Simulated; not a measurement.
# Ta, r2SCAN with spin-orbit coupling: a self-consistent calculation at fixed positions

Program: an electronic-structure code (development build), plane waves with its own PAW datasets. The cell is a known structure type with other elements put in, at an estimated volume. It was generated, and needn't be a real material.

## Input

Lengths are in Å, energies in eV and positions fractional. Keys for the starting density, mixing and convergence are left out.

```yaml
crystal:
  lattice:
    - [-1.664373, 1.664373, 1.664373]
    - [1.664373, -1.664373, 1.664373]
    - [1.664373, 1.664373, -1.664373]
  atoms:
    - { symbol: Ta, position: [0.0, 0.0, 0.0] }
kpoints:
  mp_grid: { grid: [8, 8, 8], shift: [0.5, 0.5, 0.5] }
magnetization:
  noncollinear: true
  spin_orbit: true
scf:
  occupations: { method: fermi_dirac }
hamiltonian:
  pseudopotentials: { kind: paw_fr }
  xc: r2scan
basis:
  ecutwfc: 500
```

## Result

- Free energy: -9920.4334 eV per cell, -9920.4334 eV per atom (its zero depends on the PAW datasets)
- Energy extrapolated to zero smearing: -9920.4116 eV per cell
- Valence electrons: 13
- k-points at the start of the run: 26
- Spin: spinor wavefunctions, with every site's spin moment under 0.01 μB

Electrons near each atom are the smooth valence density's integral over a sphere (radii in Å: Ta 1.40). The spheres may overlap, only waves up to 11 Å⁻¹ are summed, and the values aren't ionic charges.

| Atom | Electrons |
|---|---|
| Ta 1 | 11.28 |

Long-wave Fourier components of the smooth valence density, as its integral over the cell times exp(-iG·r), in electrons:

| h k l | d, Å | Re | Im |
|---|---|---|---|
| 0 0 1 | 2.354 | 4.62 | 0.00 |
| 0 1 0 | 2.354 | 4.62 | 0.00 |
| 0 1 -1 | 2.354 | 4.62 | 0.00 |
| 1 0 0 | 2.354 | 4.62 | 0.00 |
| 1 0 -1 | 2.354 | 4.62 | 0.00 |
| 1 -1 0 | 2.354 | 4.62 | 0.00 |
| 1 1 -1 | 1.664 | 2.24 | 0.00 |
| 1 -1 1 | 1.664 | 2.24 | 0.00 |
| 1 -1 -1 | 1.664 | 2.24 | 0.00 |
| 0 1 1 | 1.359 | 1.06 | 0.00 |
| 0 1 -2 | 1.359 | 1.06 | 0.00 |
| 0 2 -1 | 1.359 | 1.06 | 0.00 |
| 1 0 1 | 1.359 | 1.06 | 0.00 |
| 1 0 -2 | 1.359 | 1.06 | 0.00 |

This state isn't known to be the ground state.
